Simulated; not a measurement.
# AgMgAs, a composed functional: a self-consistent calculation at fixed positions

Program: an electronic-structure code (development build), plane waves with its own PAW datasets. The cell is disordered. It was generated, and needn't be a real material.

## Input

Lengths are in Å, energies in eV and positions fractional. Keys for the starting density, mixing and convergence are left out.

```yaml
crystal:
  lattice:
    - [3.616346, 0.352956, 1.113422]
    - [-1.114144, 3.90031, 0.22909]
    - [0.004247, -0.400525, 4.652509]
  atoms:
    - { symbol: Ag, position: [0.114764, 0.117134, 0.850264] }
    - { symbol: Mg, position: [0.439358, 0.667614, 0.172729] }
    - { symbol: As, position: [0.778235, 0.55403, 0.596095] }
kpoints:
  mp_grid: { grid: [5, 5, 4], shift: [0.5, 0.0, 0.0] }
magnetization:
  spin_polarized: false
scf:
  occupations: { method: fermi_dirac }
  lower_state_search: "off"
hamiltonian:
  pseudopotentials: { kind: paw }
  xc: { exchange: r2scan, correlation: pbesol }
basis:
  ecutwfc: 500
```

## Result

- Free energy: -14410.9623 eV per cell, -4803.6541 eV per atom (its zero depends on the PAW datasets)
- Energy extrapolated to zero smearing: -14410.9416 eV per cell
- Valence electrons: 44
- k-points at the start of the run: 51
- Spin: not polarised

Electrons near each atom are the smooth valence density's integral over a sphere (radii in Å: Ag 1.40, Mg 1.40, As 1.40). The spheres may overlap, only waves up to 11 Å⁻¹ are summed, and the values aren't ionic charges.

| Atom | Electrons |
|---|---|
| Ag 1 | 17.96 |
| Mg 2 | 8.82 |
| As 3 | 14.05 |

Long-wave Fourier components of the smooth valence density, as the integral over the cell of the density times exp(-iG·r), in electrons:

| h k l | d, Å | Re | Im |
|---|---|---|---|
| 0 0 1 | 4.476 | 2.77 | 12.5 |
| 0 1 0 | 4.013 | -4.05 | 0.82 |
| 1 0 0 | 3.599 | 5.63 | -1.06 |
| 1 0 1 | 3.300 | 0.05 | 0.03 |
| 0 1 1 | 3.016 | 22.2 | 0.35 |
| 0 1 -1 | 2.960 | 1.38 | -10.1 |
| 1 -1 0 | 2.912 | 15.0 | -2.61 |
| 1 -1 1 | 2.725 | 17.2 | 20.3 |
| 1 1 0 | 2.495 | 1.99 | -22.4 |
| 1 0 -1 | 2.481 | 1.91 | -25.0 |
| 1 1 1 | 2.403 | 15.5 | -7.76 |
| 0 0 2 | 2.238 | -3.55 | -3.09 |
| 1 -1 -1 | 2.230 | -4.63 | 1.54 |
| 1 0 2 | 2.202 | 12.7 | 16.0 |

This state isn't known to be the ground state.
